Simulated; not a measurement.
# K4Nd2Se6, r2SCAN: a self-consistent calculation at fixed positions

Program: an electronic-structure code (development build), plane waves with its own PAW datasets. The cell is a known structure type with other elements put in, then strained and with its atoms displaced. It was generated, and needn't be a real material.

## Input

Lengths are in Å, energies in eV and positions fractional. Keys for the starting density, mixing and convergence are left out.

```yaml
crystal:
  lattice:
    - [7.624784, -0.089046, -0.067363]
    - [3.889608, -6.630458, -0.021334]
    - [2.643151, -0.015963, -7.781669]
  atoms:
    - { symbol: K, position: [0.990422, 0.99336, 0.989347] }
    - { symbol: K, position: [0.156121, 0.704761, 0.487894] }
    - { symbol: K, position: [0.83928, 0.309431, 0.500017] }
    - { symbol: Nd, position: [0.661825, 0.653615, 0.00014] }
    - { symbol: Nd, position: [0.324546, 0.348873, 0.99476] }
    - { symbol: K, position: [0.511239, 0.998128, 0.513733] }
    - { symbol: Se, position: [0.952537, 0.633012, 0.230752] }
    - { symbol: Se, position: [0.4317, 0.648241, 0.781238] }
    - { symbol: Se, position: [0.080599, 0.347368, 0.756872] }
    - { symbol: Se, position: [0.556453, 0.368561, 0.216267] }
    - { symbol: Se, position: [0.28363, 0.008759, 0.221751] }
    - { symbol: Se, position: [0.708109, 0.995554, 0.796337] }
kpoints:
  mp_grid: { grid: [3, 3, 3], shift: [0.0, 0.0, 0.0] }
magnetization:
  spin_polarized: false
scf:
  occupations: { method: fermi_dirac }
  lower_state_search: standard
hamiltonian:
  pseudopotentials: { kind: paw }
  xc: r2scan
basis:
  ecutwfc: 500
```

## Result

- Free energy: -53743.0899 eV per cell, -4478.5908 eV per atom (its zero depends on the PAW datasets)
- Energy extrapolated to zero smearing: -53742.8510 eV per cell
- Valence electrons: 160
- k-points at the start of the run: 14
- Spin: not polarised

Electrons near each atom are the smooth valence density's integral over a sphere (radii in Å: K 1.40, Nd 1.40, Se 1.40). The spheres may overlap, only waves up to 11 Å⁻¹ are summed, and the values aren't ionic charges.

| Atom | Electrons |
|---|---|
| K 1 | 7.88 |
| K 2 | 7.84 |
| K 3 | 7.83 |
| Nd 4 | 11.35 |
| Nd 5 | 11.37 |
| K 6 | 7.84 |
| Se 7 | 15.01 |
| Se 8 | 15.04 |
| Se 9 | 14.98 |
| Se 10 | 15.03 |
| Se 11 | 14.99 |
| Se 12 | 15.04 |

Long-wave Fourier components of the smooth valence density, as its integral over the cell times exp(-iG·r), in electrons:

| h k l | d, Å | Re | Im |
|---|---|---|---|
| 0 0 1 | 7.758 | 23.9 | 0.75 |
| 0 1 0 | 6.585 | -10.5 | 0.18 |
| 1 1 0 | 6.378 | -8.35 | 1.17 |
| 1 0 0 | 6.254 | -9.82 | -3.40 |
| 1 1 1 | 5.827 | -2.54 | 0.71 |
| 1 0 1 | 5.746 | -14.2 | -1.00 |
| 0 1 -1 | 5.030 | -5.98 | -2.15 |
| 0 1 1 | 5.010 | -5.31 | 3.90 |
| 1 1 -1 | 4.346 | -1.67 | 3.80 |
| 1 0 -1 | 4.300 | -2.36 | 2.68 |
| 0 0 2 | 3.879 | -29.4 | 1.48 |
| 1 1 2 | 3.847 | 2.50 | 3.92 |
| 1 0 2 | 3.828 | -2.03 | 5.08 |
| 1 2 0 | 3.787 | -3.75 | 2.90 |

This state isn't known to be the ground state.
